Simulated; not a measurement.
# Hg2Ru2, r2SCAN: a self-consistent calculation at fixed positions

Program: an electronic-structure code (development build), plane waves with its own PAW datasets. The cell is a known structure type with other elements put in, at an estimated volume. It was generated, and needn't be a real material.

## Input

Lengths are in Å, energies in eV and positions fractional. Keys for the starting density, mixing and convergence are left out.

```yaml
crystal:
  lattice:
    - [0.0, 3.747403, 0.0]
    - [3.747403, 0.0, 0.0]
    - [1.873701, 1.873701, -5.580149]
  atoms:
    - { symbol: Hg, position: [0.111, 0.111, 0.778] }
    - { symbol: Hg, position: [0.889, 0.889, 0.222] }
    - { symbol: Ru, position: [0.323, 0.323, 0.354] }
    - { symbol: Ru, position: [0.677, 0.677, 0.646] }
kpoints:
  mp_grid: { grid: [5, 5, 3], shift: [0.0, 0.0, 0.5] }
magnetization:
  spin_polarized: false
scf:
  occupations: { method: fermi_dirac }
  lower_state_search: "off"
hamiltonian:
  pseudopotentials: { kind: paw }
  xc: r2scan
basis:
  ecutwfc: 500
```

## Result

- Free energy: -39430.8844 eV per cell, -9857.7211 eV per atom (its zero depends on the PAW datasets)
- Energy extrapolated to zero smearing: -39430.7614 eV per cell
- Valence electrons: 72
- k-points at the start of the run: 24
- Spin: not polarised

Electrons near each atom are the smooth valence density's integral over a sphere (radii in Å: Hg 1.40, Ru 1.40). The spheres may overlap, only waves up to 11 Å⁻¹ are summed, and the values aren't ionic charges.

| Atom | Electrons |
|---|---|
| Hg 1 | 19.02 |
| Hg 2 | 19.02 |
| Ru 3 | 15.06 |
| Ru 4 | 15.06 |

Long-wave Fourier components of the smooth valence density, as its integral over the cell times exp(-iG·r), in electrons:

| h k l | d, Å | Re | Im |
|---|---|---|---|
| 0 0 1 | 5.580 | -10.6 | 0.00 |
| 0 1 0 | 3.553 | 11.9 | 0.00 |
| 0 1 1 | 3.553 | 11.9 | 0.00 |
| 1 0 0 | 3.553 | 11.9 | 0.00 |
| 1 0 1 | 3.553 | 11.9 | 0.00 |
| 0 0 2 | 2.790 | -26.5 | 0.00 |
| 1 1 1 | 2.650 | 39.2 | 0.00 |
| 1 -1 0 | 2.650 | 39.2 | 0.00 |
| 0 1 2 | 2.640 | 5.61 | 0.00 |
| 0 1 -1 | 2.640 | 5.61 | 0.00 |
| 1 0 2 | 2.640 | 5.61 | 0.00 |
| 1 0 -1 | 2.640 | 5.61 | 0.00 |
| 1 1 2 | 2.394 | -5.76 | 0.00 |
| 1 1 0 | 2.394 | -5.76 | 0.00 |

This state isn't known to be the ground state.
